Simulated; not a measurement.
# La4Co4O6Se4, PBE +U: a self-consistent calculation at fixed positions

Program: an electronic-structure code (development build), plane waves with its own PAW datasets. The cell matches entry 4103720 of the Crystallography Open Database, at 0.995 times its volume per atom.

## Input

Lengths are in Å, energies in eV and positions fractional. Keys for the starting density, mixing and convergence are left out.

```yaml
crystal:
  lattice:
    - [0.0, 4.05398541, 0.0]
    - [2.0269927, -2.0269927, 9.17636272]
    - [-4.05398541, 0.0, 18.35272545]
  atoms:
    - { symbol: La, position: [0.34172, 0.68344, 0.34172], spin: 0.0 }
    - { symbol: La, position: [0.84172, 0.68344, 0.84172], spin: 0.0 }
    - { symbol: La, position: [0.15828, 0.31656, 0.15828], spin: 0.0 }
    - { symbol: La, position: [0.65828, 0.31656, 0.65828], spin: 0.0 }
    - { symbol: Co, position: [0.25, 0.5, 0.75], spin: 3.0 }
    - { symbol: Co, position: [0.75, 0.5, 0.25], spin: 3.0 }
    - { symbol: Co, position: [0.0, 0.0, 0.5], spin: 3.0 }
    - { symbol: Co, position: [0.5, 0.0, 0.0], spin: -3.0 }
    - { symbol: O, position: [0.375, 0.75, 0.875], spin: 0.0 }
    - { symbol: O, position: [0.875, 0.75, 0.375], spin: 0.0 }
    - { symbol: O, position: [0.125, 0.25, 0.625], spin: 0.0 }
    - { symbol: O, position: [0.625, 0.25, 0.125], spin: 0.0 }
    - { symbol: O, position: [0.25, 0.5, 0.25], spin: 0.0 }
    - { symbol: O, position: [0.75, 0.5, 0.75], spin: 0.0 }
    - { symbol: Se, position: [0.04758, 0.09516, 0.04758], spin: 0.0 }
    - { symbol: Se, position: [0.54758, 0.09516, 0.54758], spin: 0.0 }
    - { symbol: Se, position: [0.45242, 0.90484, 0.45242], spin: 0.0 }
    - { symbol: Se, position: [0.95242, 0.90484, 0.95242], spin: 0.0 }
kpoints:
  mp_grid: { grid: [5, 5, 3], shift: [0.0, 0.5, 0.0] }
magnetization:
  spin_polarized: true
scf:
  occupations: { method: fermi_dirac }
hamiltonian:
  pseudopotentials: { kind: paw }
  xc: pbe
  hubbard:
    projectors: all-electron-ortho-atomic
    sites: [{ species: Co, l: d, u: 4.46, j: 0.5 }]
basis:
  ecutwfc: 420
```

## Result

- Free energy: -70800.4044 eV per cell, -3933.3558 eV per atom (its zero depends on the PAW datasets)
- Energy extrapolated to zero smearing: -70800.4044 eV per cell
- Valence electrons: 212
- k-points at the start of the run: 38 (the crystal's symmetry wasn't imposed)
- Spin: collinear

Electrons near each atom are the smooth valence density's integral over a sphere (radii in Å: La 1.40, Co 1.39, O 0.95, Se 1.40). The spheres may overlap, only waves up to 11 Å⁻¹ are summed, and the values aren't ionic charges. The spin moments are the program's own, from other spheres that don't overlap.

| Atom | Electrons | Spin moment, μB |
|---|---|---|
| La 1 | 8.29 | 0.01 |
| La 2 | 8.29 | 0.01 |
| La 3 | 8.29 | 0.01 |
| La 4 | 8.29 | 0.01 |
| Co 5 | 16.32 | 2.45 |
| Co 6 | 16.32 | 2.45 |
| Co 7 | 16.33 | 2.43 |
| Co 8 | 16.34 | -2.41 |
| O 9 | 5.72 | 0.00 |
| O 10 | 5.72 | 0.01 |
| O 11 | 5.72 | 0.01 |
| O 12 | 5.72 | 0.00 |
| O 13 | 5.71 | 0.09 |
| O 14 | 5.71 | 0.09 |
| Se 15 | 15.14 | 0.01 |
| Se 16 | 15.14 | 0.11 |
| Se 17 | 15.14 | 0.11 |
| Se 18 | 15.14 | 0.01 |

Long-wave Fourier components of the smooth valence density, as its integral over the cell times exp(-iG·r), in electrons:

| h k l | d, Å | Re | Im |
|---|---|---|---|
| 0 1 2 | 9.176 | 49.9 | 0.00 |
| 0 2 4 | 4.588 | 48.8 | 0.00 |
| 1 0 1 | 3.959 | 22.2 | 0.00 |
| 1 -1 -1 | 3.959 | 22.2 | 0.00 |
| 0 0 2 | 3.959 | 22.3 | 0.00 |
| 0 1 0 | 3.959 | 22.3 | 0.00 |
| 1 1 3 | 3.379 | -1.54 | 0.00 |
| 1 -2 -3 | 3.379 | -1.54 | 0.00 |
| 0 1 4 | 3.379 | -1.52 | 0.00 |
| 0 2 2 | 3.379 | -1.52 | 0.00 |
| 0 3 6 | 3.059 | 14.5 | 0.00 |
| 1 0 -1 | 2.867 | -0.30 | 0.00 |
| 1 -1 1 | 2.867 | -0.30 | 0.00 |
| 1 -1 -3 | 2.736 | -16.1 | 0.00 |

This state isn't known to be the ground state.
